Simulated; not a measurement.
# Mg2Mn3S2, r2SCAN with spin-orbit coupling: a self-consistent calculation at fixed positions

Program: an electronic-structure code (development build), plane waves with its own PAW datasets. The cell is a known structure type with other elements put in, at an estimated volume. It was generated, and needn't be a real material.

## Input

Lengths are in Å, energies in eV and positions fractional. Keys for the starting density, mixing and convergence are left out.

```yaml
crystal:
  lattice:
    - [0.0, -2.958094, 4.248842]
    - [2.505586, -1.572362, -4.248842]
    - [2.843051, 1.572362, 4.248842]
  atoms:
    - { symbol: Mg, position: [0.0, 0.0, 0.0] }
    - { symbol: Mn, position: [0.0, 0.5, 0.5], spin: 4.5, spin_axis: [0.53155, 0.29397, 0.79438] }
    - { symbol: Mn, position: [0.5, 0.0, 0.5], spin: -4.5, spin_axis: [0.53155, 0.29397, 0.79438] }
    - { symbol: Mn, position: [0.0, 0.0, 0.5], spin: 4.5, spin_axis: [0.53155, 0.29397, 0.79438] }
    - { symbol: S, position: [0.721, 0.279, 0.837] }
    - { symbol: S, position: [0.279, 0.721, 0.163] }
    - { symbol: Mg, position: [0.5, 0.5, 0.5] }
kpoints:
  mp_grid: { grid: [4, 4, 4], shift: [0.0, 0.0, 0.5] }
magnetization:
  noncollinear: true
  spin_orbit: true
scf:
  occupations: { method: fermi_dirac }
hamiltonian:
  pseudopotentials: { kind: paw_fr }
  xc: r2scan
basis:
  ecutwfc: 500
```

## Result

- Free energy: -17373.4104 eV per cell, -2481.9158 eV per atom (its zero depends on the PAW datasets)
- Energy extrapolated to zero smearing: -17373.3610 eV per cell
- Valence electrons: 77
- k-points at the start of the run: 32
- Spin: spinor wavefunctions
- Total spin moment of the cell: about (1.2, 0.7, 1.8) μB

Electrons near each atom are the smooth valence density's integral over a sphere (radii in Å: Mg 1.40, Mn 1.40, S 1.32). The spheres may overlap, only waves up to 11 Å⁻¹ are summed, and the values aren't ionic charges. The spin moments are the program's own, under a smooth weight round each atom that overlaps its neighbours', so an atom can show some of a neighbour's spin and they needn't add up to the total.

| Atom | Electrons | Spin moment (x, y, z), μB |
|---|---|---|
| Mg 1 | 9.12 | 0.00, 0.00, -0.01 |
| Mn 2 | 15.26 | 1.23, 0.68, 1.84 |
| Mn 3 | 15.24 | -1.34, -0.74, -2.00 |
| Mn 4 | 15.26 | 1.23, 0.68, 1.84 |
| S 5 | 5.87 | 0.03, 0.02, 0.04 |
| S 6 | 5.87 | 0.03, 0.02, 0.04 |
| Mg 7 | 9.27 | -0.01, 0.00, -0.01 |

Long-wave Fourier components of the smooth valence density, as its integral over the cell times exp(-iG·r), in electrons:

| h k l | d, Å | Re | Im |
|---|---|---|---|
| 0 0 1 | 4.436 | -33.4 | 0.00 |
| 1 0 0 | 4.249 | 10.9 | 0.00 |
| 0 1 0 | 4.249 | 10.9 | 0.00 |
| 1 -1 1 | 4.249 | 10.9 | 0.00 |
| 0 1 -1 | 3.718 | -2.65 | 0.00 |
| 1 0 1 | 3.718 | -2.73 | 0.00 |
| 1 -1 0 | 3.718 | -2.65 | 0.00 |
| 1 0 -1 | 2.672 | 6.82 | 0.00 |
| 1 -1 2 | 2.672 | 6.86 | 0.00 |
| 0 1 1 | 2.672 | 6.86 | 0.00 |
| 1 1 0 | 2.589 | 7.75 | 0.00 |
| 2 -1 1 | 2.589 | 7.75 | 0.00 |
| 1 -2 1 | 2.589 | 7.83 | 0.00 |
| 0 1 -2 | 2.288 | 6.20 | 0.00 |

This state isn't known to be the ground state.
